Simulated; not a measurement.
# MoCl6K2, a composed functional: a self-consistent calculation at fixed positions

Program: an electronic-structure code (development build), plane waves with its own PAW datasets. The cell is strained, with displaced atoms. It was generated, and needn't be a real material.

## Input

Lengths are in Å, energies in eV and positions fractional. Keys for the starting density, mixing and convergence are left out.

```yaml
crystal:
  lattice:
    - [-0.053325, 4.862794, 4.816631]
    - [4.915375, -0.045135, 4.808441]
    - [4.914121, 4.85335, -0.04388]
  atoms:
    - { symbol: Mo, position: [0.98482, 0.005235, 0.000357] }
    - { symbol: Cl, position: [0.780081, 0.219992, 0.222051] }
    - { symbol: Cl, position: [0.220657, 0.755871, 0.217779] }
    - { symbol: Cl, position: [0.309655, 0.698987, 0.758019] }
    - { symbol: Cl, position: [0.748384, 0.220154, 0.796553] }
    - { symbol: Cl, position: [0.22813, 0.250005, 0.718982] }
    - { symbol: Cl, position: [0.794044, 0.750452, 0.248481] }
    - { symbol: K, position: [0.276387, 0.242947, 0.241079] }
    - { symbol: K, position: [0.717411, 0.746221, 0.726852] }
kpoints:
  mp_grid: { grid: [3, 3, 3], shift: [0.0, 0.0, 0.5] }
magnetization:
  spin_polarized: false
scf:
  occupations: { method: fermi_dirac, width: 0.0468 }
  lower_state_search: "off"
hamiltonian:
  pseudopotentials: { kind: paw }
  xc: { exchange: r2scan, correlation: pbesol }
basis:
  ecutwfc: 500
```

## Result

- Free energy: -14598.2800 eV per cell, -1622.0311 eV per atom (its zero depends on the PAW datasets)
- Energy extrapolated to zero smearing: -14598.2270 eV per cell
- Valence electrons: 74
- k-points at the start of the run: 14
- Spin: not polarised

Electrons near each atom are the smooth valence density's integral over a sphere (radii in Å: Mo 1.40, Cl 1.28, K 1.40). The spheres may overlap, only waves up to 11 Å⁻¹ are summed, and the values aren't ionic charges.

| Atom | Electrons |
|---|---|
| Mo 1 | 13.19 |
| Cl 2 | 6.42 |
| Cl 3 | 6.39 |
| Cl 4 | 6.25 |
| Cl 5 | 6.43 |
| Cl 6 | 6.30 |
| Cl 7 | 6.43 |
| K 8 | 7.80 |
| K 9 | 7.83 |

Long-wave Fourier components of the smooth valence density, as its integral over the cell times exp(-iG·r), in electrons:

| h k l | d, Å | Re | Im |
|---|---|---|---|
| 1 0 0 | 5.667 | 11.0 | 1.05 |
| 0 1 0 | 5.655 | 12.1 | -0.32 |
| 0 0 1 | 5.654 | 13.8 | -0.12 |
| 1 1 1 | 5.586 | 22.0 | 1.69 |
| 0 1 1 | 4.941 | 8.39 | -4.29 |
| 1 0 1 | 4.880 | 8.10 | -3.14 |
| 1 1 0 | 4.834 | 8.16 | 2.26 |
| 1 -1 0 | 3.492 | 12.5 | 4.63 |
| 1 0 -1 | 3.474 | 11.7 | 5.48 |
| 1 1 2 | 3.453 | 11.3 | 2.87 |
| 0 1 -1 | 3.447 | 11.8 | 0.50 |
| 1 2 1 | 3.437 | 11.5 | 1.29 |
| 2 1 1 | 3.422 | 11.5 | -0.35 |
| 1 -1 -1 | 2.986 | 9.76 | 0.62 |

This state isn't known to be the ground state.
